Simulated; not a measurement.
# InCe3, PBE +U: a self-consistent calculation at fixed positions

Program: an electronic-structure code (development build), plane waves with its own PAW datasets. The cell is a known structure type with other elements put in, at an estimated volume. It was generated, and needn't be a real material.

## Input

Lengths are in Å, energies in eV and positions fractional. Keys for the starting density, mixing and convergence are left out.

```yaml
crystal:
  lattice:
    - [5.02667576, 0.0, 0.0]
    - [0.0, 5.02667576, 0.0]
    - [0.0, 0.0, 5.02667576]
  atoms:
    - { symbol: In, position: [0.0, 0.0, 0.0] }
    - { symbol: Ce, position: [0.0, 0.5, 0.5], spin: 1.0 }
    - { symbol: Ce, position: [0.5, 0.0, 0.5], spin: 1.0 }
    - { symbol: Ce, position: [0.5, 0.5, 0.0], spin: 1.0 }
kpoints:
  mp_grid: { grid: [4, 4, 4], shift: [0.5, 0.5, 0.5] }
magnetization:
  spin_polarized: true
  magnetic_field: 342.92
scf:
  occupations: { method: fermi_dirac }
hamiltonian:
  pseudopotentials: { kind: paw }
  xc: pbe
  hubbard:
    projectors: all-electron-ortho-atomic
    sites: [{ species: Ce, l: f, u_eff: 4.53 }]
basis:
  ecutwfc: 420
```

## Result

- Free energy: -25323.8661 eV per cell, -6330.9665 eV per atom (its zero depends on the PAW datasets)
- Energy extrapolated to zero smearing: -25323.7975 eV per cell
- Valence electrons: 49
- k-points at the start of the run: 4
- Spin: collinear
- Total spin moment of the cell: about 4.2 μB

Electrons near each atom are the smooth valence density's integral over a sphere (radii in Å: In 1.40, Ce 1.40). The spheres may overlap, only waves up to 11 Å⁻¹ are summed, and the values aren't ionic charges. The spin moments are the program's own, from other spheres that don't overlap.

| Atom | Electrons | Spin moment, μB |
|---|---|---|
| In 1 | 11.49 | -0.02 |
| Ce 2 | 9.38 | 1.23 |
| Ce 3 | 9.38 | 1.23 |
| Ce 4 | 9.38 | 1.23 |

Long-wave Fourier components of the smooth valence density, as its integral over the cell times exp(-iG·r), in electrons:

| h k l | d, Å | Re | Im |
|---|---|---|---|
| 0 0 1 | 5.027 | 2.27 | 0.00 |
| 0 1 0 | 5.027 | 2.27 | 0.00 |
| 1 0 0 | 5.027 | 2.27 | 0.00 |
| 0 1 1 | 3.554 | 2.87 | 0.00 |
| 0 1 -1 | 3.554 | 2.87 | 0.00 |
| 1 0 1 | 3.554 | 2.87 | 0.00 |
| 1 0 -1 | 3.554 | 2.87 | 0.00 |
| 1 1 0 | 3.554 | 2.87 | 0.00 |
| 1 -1 0 | 3.554 | 2.87 | 0.00 |
| 1 1 1 | 2.902 | 20.1 | 0.00 |
| 1 1 -1 | 2.902 | 20.1 | 0.00 |
| 1 -1 1 | 2.902 | 20.1 | 0.00 |
| 1 -1 -1 | 2.902 | 20.1 | 0.00 |
| 0 0 2 | 2.513 | 15.9 | 0.00 |

This state isn't known to be the ground state. An open f shell has many self-consistent states, and a run often ends in a higher one.
